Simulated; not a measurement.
# P8Mn8, PBE: a self-consistent calculation at fixed positions

Program: an electronic-structure code (development build), plane waves with its own PAW datasets. The cell is a known structure type with other elements put in, then strained and with its atoms displaced. It was generated, and needn't be a real material.

## Input

Lengths are in Å, energies in eV and positions fractional. Keys for the starting density, mixing and convergence are left out.

```yaml
crystal:
  lattice:
    - [11.039137, 0.151084, 0.067266]
    - [0.083183, 5.954548, 0.014093]
    - [-0.536619, 0.00622, 6.042822]
  atoms:
    - { symbol: P, position: [0.393316, 0.309647, 0.838157] }
    - { symbol: P, position: [0.086389, 0.824022, 0.641441] }
    - { symbol: P, position: [0.598337, 0.734014, 0.166268] }
    - { symbol: P, position: [0.919304, 0.22618, 0.35865] }
    - { symbol: Mn, position: [0.34293, 0.815861, 0.787076] }
    - { symbol: Mn, position: [0.137103, 0.279396, 0.764054] }
    - { symbol: Mn, position: [0.669526, 0.214473, 0.25693] }
    - { symbol: Mn, position: [0.896108, 0.71685, 0.244018] }
    - { symbol: Mn, position: [0.38233, 0.337762, 0.321322] }
    - { symbol: Mn, position: [0.145168, 0.902735, 0.174709] }
    - { symbol: Mn, position: [0.649891, 0.615274, 0.646237] }
    - { symbol: Mn, position: [0.862508, 0.103147, 0.803302] }
    - { symbol: P, position: [0.588697, 0.182602, 0.741486] }
    - { symbol: P, position: [0.904997, 0.647318, 0.718975] }
    - { symbol: P, position: [0.3791, 0.924349, 0.239319] }
    - { symbol: P, position: [0.119909, 0.347056, 0.210457] }
kpoints:
  mp_grid: { grid: [2, 3, 3], shift: [0.5, 0.0, 0.5] }
magnetization:
  spin_polarized: false
scf:
  occupations: { method: fermi_dirac, width: 0.0603 }
  lower_state_search: "off"
hamiltonian:
  pseudopotentials: { kind: paw }
  xc: pbe
basis:
  ecutwfc: 420
```

## Result

- Free energy: -37203.8952 eV per cell, -2325.2434 eV per atom (its zero depends on the PAW datasets)
- Energy extrapolated to zero smearing: -37203.4431 eV per cell
- Valence electrons: 160
- k-points at the start of the run: 9
- Spin: not polarised

Electrons near each atom are the smooth valence density's integral over a sphere (radii in Å: P 1.39, Mn 1.40). The spheres may overlap, only waves up to 11 Å⁻¹ are summed, and the values aren't ionic charges.

| Atom | Electrons |
|---|---|
| P 1 | 4.09 |
| P 2 | 4.10 |
| P 3 | 3.91 |
| P 4 | 4.01 |
| Mn 5 | 13.71 |
| Mn 6 | 13.76 |
| Mn 7 | 13.69 |
| Mn 8 | 13.71 |
| Mn 9 | 13.80 |
| Mn 10 | 13.84 |
| Mn 11 | 13.71 |
| Mn 12 | 13.71 |
| P 13 | 4.07 |
| P 14 | 4.13 |
| P 15 | 4.11 |
| P 16 | 4.06 |

Long-wave Fourier components of the smooth valence density, as the integral over the cell of the density times exp(-iG·r), in electrons:

| h k l | d, Å | Re | Im |
|---|---|---|---|
| 1 0 0 | 10.999 | 5.51 | -1.74 |
| 0 0 1 | 6.046 | 0.19 | -1.18 |
| 0 1 0 | 5.953 | 8.82 | -5.79 |
| 2 0 0 | 5.499 | -9.92 | 1.55 |
| 1 0 -1 | 5.493 | 5.56 | -10.1 |
| 1 1 0 | 5.298 | 12.0 | -1.63 |
| 1 -1 0 | 5.175 | 12.9 | -11.8 |
| 1 0 1 | 5.123 | 11.0 | -7.99 |
| 0 1 1 | 4.251 | 13.4 | 1.83 |
| 2 0 -1 | 4.246 | -2.28 | 6.69 |
| 0 1 -1 | 4.232 | 16.5 | 2.63 |
| 2 1 0 | 4.097 | -14.7 | 6.69 |
| 1 1 -1 | 4.057 | -25.3 | -2.15 |
| 1 -1 -1 | 4.017 | 25.0 | 1.91 |

This state isn't known to be the ground state. Spin polarisation was switched off, and a magnetic state may lie much lower.
